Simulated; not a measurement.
# Na6P3, revPBE0: a self-consistent calculation at fixed positions

Program: an electronic-structure code (development build), plane waves with its own PAW datasets. The cell is a known structure type with other elements put in, then strained and with its atoms displaced. It was generated, and needn't be a real material.

## Input

Lengths are in Å, energies in eV and positions fractional. Keys for the starting density, mixing and convergence are left out.

```yaml
crystal:
  lattice:
    - [3.546882, 6.19156, 0.075495]
    - [-3.786137, 6.329694, 0.140926]
    - [-0.038533, 0.073586, 4.255593]
  atoms:
    - { symbol: Na, position: [0.581976, 0.405974, 0.525449] }
    - { symbol: Na, position: [0.384047, 0.007247, 0.521272] }
    - { symbol: Na, position: [0.994343, 0.569277, 0.498262] }
    - { symbol: P, position: [0.338718, 0.292353, 0.000461] }
    - { symbol: P, position: [0.659835, 0.662636, 0.979437] }
    - { symbol: Na, position: [0.23106, 0.743084, 0.010815] }
    - { symbol: Na, position: [0.763776, 0.997129, 0.03214] }
    - { symbol: Na, position: [0.992171, 0.270321, 0.964742] }
    - { symbol: P, position: [0.998528, 0.017534, 0.497013] }
kpoints:
  mp_grid: { grid: [2, 2, 3], shift: [0, 0, 0] }
magnetization:
  spin_polarized: false
scf:
  occupations: { method: fermi_dirac }
hamiltonian:
  pseudopotentials: { kind: paw }
  xc: revpbe0
basis:
  ecutwfc: 420
```

## Result

The hybrid ran on the mesh above. Its free energy and density were then corrected to a 3×3×4 mesh, by adding the change that a revPBE run showed between the two meshes.

- Free energy: -11202.9911 eV per cell, -1244.7768 eV per atom (its zero depends on the PAW datasets)
- Valence electrons: 69
- k-points at the start of the run: 8
- Spin: not polarised

Electrons near each atom are the smooth valence density's integral over a sphere (radii in Å: Na 1.40, P 1.39). The spheres may overlap, only waves up to 11 Å⁻¹ are summed, and the values aren't ionic charges.

| Atom | Electrons |
|---|---|
| Na 1 | 8.28 |
| Na 2 | 8.35 |
| Na 3 | 8.27 |
| P 4 | 4.23 |
| P 5 | 4.19 |
| Na 6 | 8.36 |
| Na 7 | 8.42 |
| Na 8 | 8.50 |
| P 9 | 4.33 |

Long-wave Fourier components of the smooth valence density, as its integral over the cell times exp(-iG·r), in electrons:

| h k l | d, Å | Re | Im |
|---|---|---|---|
| 0 1 0 | 6.429 | 1.68 | -2.23 |
| 1 1 0 | 6.255 | 1.77 | -1.16 |
| 1 0 0 | 6.222 | 4.51 | -0.67 |
| 0 0 1 | 4.253 | 2.95 | 2.10 |
| 1 2 0 | 3.684 | -7.11 | 2.54 |
| 1 -1 0 | 3.664 | -8.30 | -1.44 |
| 0 1 1 | 3.601 | 8.85 | -0.23 |
| 1 1 1 | 3.574 | 10.4 | 1.77 |
| 2 1 0 | 3.567 | -9.95 | 0.26 |
| 1 0 1 | 3.515 | 8.10 | 0.54 |
| 1 0 -1 | 3.507 | 6.77 | 1.74 |
| 0 1 -1 | 3.495 | 4.06 | 3.25 |
| 1 1 -1 | 3.463 | 2.85 | 2.59 |
| 0 2 0 | 3.215 | 6.53 | 0.64 |

This state isn't known to be the ground state.
